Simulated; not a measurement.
# Os4Lu2Si4, r2SCAN: a self-consistent calculation at fixed positions

Program: an electronic-structure code (development build), plane waves with its own PAW datasets. The cell matches entry 1538244 of the Crystallography Open Database, at 1.034 times its volume per atom.

## Input

Lengths are in Å, energies in eV and positions fractional. Keys for the starting density, mixing and convergence are left out.

```yaml
crystal:
  lattice:
    - [-2.08272572, 2.08272572, 4.83985883]
    - [4.16545145, -4.16545145, 9.67971767]
    - [2.08272572, 2.08272572, -4.83985883]
  atoms:
    - { symbol: Os, position: [0.75, 0.125, 0.5] }
    - { symbol: Os, position: [0.75, 0.625, 0.5] }
    - { symbol: Os, position: [0.25, 0.375, 0.5] }
    - { symbol: Os, position: [0.25, 0.875, 0.5] }
    - { symbol: Lu, position: [0.0, 0.0, 0.0] }
    - { symbol: Lu, position: [0.0, 0.5, 0.0] }
    - { symbol: Si, position: [0.375, 0.1875, 0.0] }
    - { symbol: Si, position: [0.375, 0.6875, 0.0] }
    - { symbol: Si, position: [0.625, 0.3125, 0.0] }
    - { symbol: Si, position: [0.625, 0.8125, 0.0] }
kpoints:
  mp_grid: { grid: [5, 3, 6], shift: [0.5, 0.5, 0.0] }
magnetization:
  spin_polarized: true
scf:
  occupations: { method: fermi_dirac }
hamiltonian:
  pseudopotentials: { kind: paw }
  xc: r2scan
basis:
  ecutwfc: 500
```

## Result

- Free energy: -77641.5621 eV per cell, -7764.1562 eV per atom (its zero depends on the PAW datasets)
- Energy extrapolated to zero smearing: -77641.4677 eV per cell
- Valence electrons: 130
- k-points at the start of the run: 46
- Spin: collinear, with every site's spin moment under 0.01 μB

Electrons near each atom are the smooth valence density's integral over a sphere (radii in Å: Os 1.40, Lu 1.40, Si 1.40). The spheres may overlap, only waves up to 11 Å⁻¹ are summed, and the values aren't ionic charges.

| Atom | Electrons |
|---|---|
| Os 1 | 15.12 |
| Os 2 | 15.12 |
| Os 3 | 15.12 |
| Os 4 | 15.12 |
| Lu 5 | 22.78 |
| Lu 6 | 22.78 |
| Si 7 | 4.08 |
| Si 8 | 4.08 |
| Si 9 | 4.08 |
| Si 10 | 4.08 |

Long-wave Fourier components of the smooth valence density, as its integral over the cell times exp(-iG·r), in electrons:

| h k l | d, Å | Re | Im |
|---|---|---|---|
| 1 2 -1 | 4.840 | -9.05 | 0.00 |
| 0 2 0 | 3.826 | 33.5 | 0.00 |
| 1 0 -1 | 3.826 | 33.5 | 0.00 |
| 0 2 -1 | 3.826 | 33.5 | 0.00 |
| 1 0 0 | 3.826 | 33.5 | 0.00 |
| 0 0 1 | 2.945 | 2.21 | 0.00 |
| 1 -2 0 | 2.945 | 2.20 | 0.00 |
| 1 4 -1 | 2.551 | 32.6 | 0.00 |
| 1 4 -2 | 2.551 | 32.6 | 0.00 |
| 2 2 -1 | 2.551 | 32.6 | 0.00 |
| 2 2 -2 | 2.551 | 32.6 | 0.00 |
| 1 2 0 | 2.516 | 60.0 | 0.00 |
| 0 4 -1 | 2.516 | 60.0 | 0.00 |
| 1 2 -2 | 2.516 | 60.0 | 0.00 |

This state isn't known to be the ground state.
